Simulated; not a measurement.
# Na2Ge2Al2, r2SCAN: a self-consistent calculation at fixed positions

Program: an electronic-structure code (development build), plane waves with its own PAW datasets. The cell is a slab in vacuum. It was generated, and needn't be a real material.

## Input

Lengths are in Å, energies in eV and positions fractional. Keys for the starting density, mixing and convergence are left out.

```yaml
crystal:
  lattice:
    - [7.311952, 0.0, 0.0]
    - [-0.014805, -4.026928, 0.0]
    - [0.0, 0.0, 16.2565]
  atoms:
    - { symbol: Na, position: [0.613822, 0.260034, 0.188753] }
    - { symbol: Na, position: [0.360803, 0.777713, 0.064052] }
    - { symbol: Ge, position: [0.225617, 0.264835, 0.185238] }
    - { symbol: Ge, position: [0.790083, 0.743225, 0.063302] }
    - { symbol: Al, position: [0.007277, 0.293518, 0.057864] }
    - { symbol: Al, position: [2.9e-05, 0.743207, 0.197416] }
kpoints:
  mp_grid: { grid: [3, 5, 1], shift: [0.5, 0.0, 0.0] }
magnetization:
  spin_polarized: false
scf:
  occupations: { method: fermi_dirac }
  lower_state_search: "off"
hamiltonian:
  pseudopotentials: { kind: paw }
  xc: r2scan
basis:
  ecutwfc: 500
```

## Result

- Free energy: -12662.3717 eV per cell, -2110.3953 eV per atom (its zero depends on the PAW datasets)
- Energy extrapolated to zero smearing: -12662.3246 eV per cell
- Valence electrons: 52
- k-points at the start of the run: 8
- Spin: not polarised

Electrons near each atom are the smooth valence density's integral over a sphere (radii in Å: Na 1.40, Ge 1.40, Al 1.40). The spheres may overlap, only waves up to 11 Å⁻¹ are summed, and the values aren't ionic charges.

| Atom | Electrons |
|---|---|
| Na 1 | 8.24 |
| Na 2 | 8.24 |
| Ge 3 | 12.92 |
| Ge 4 | 12.90 |
| Al 5 | 1.99 |
| Al 6 | 1.92 |

Long-wave Fourier components of the smooth valence density, as its integral over the cell times exp(-iG·r), in electrons:

| h k l | d, Å | Re | Im |
|---|---|---|---|
| 0 0 1 | 16.256 | 33.2 | -33.4 |
| 0 0 2 | 8.128 | -0.14 | -34.2 |
| 1 0 0 | 7.312 | -1.80 | -1.29 |
| 1 0 1 | 6.668 | -5.24 | 4.69 |
| 1 0 -1 | 6.668 | 3.77 | 0.75 |
| 1 0 2 | 5.436 | 0.39 | 10.9 |
| 1 0 -2 | 5.436 | 2.72 | 6.96 |
| 0 0 3 | 5.419 | -12.3 | -12.2 |
| 1 0 3 | 4.354 | 9.27 | 7.97 |
| 1 0 -3 | 4.354 | -4.54 | 8.65 |
| 0 0 4 | 4.064 | -0.75 | -0.03 |
| 0 1 0 | 4.027 | -1.08 | -0.04 |
| 0 1 1 | 3.909 | -9.30 | 10.3 |
| 0 1 -1 | 3.909 | 9.00 | 7.88 |

This state isn't known to be the ground state.
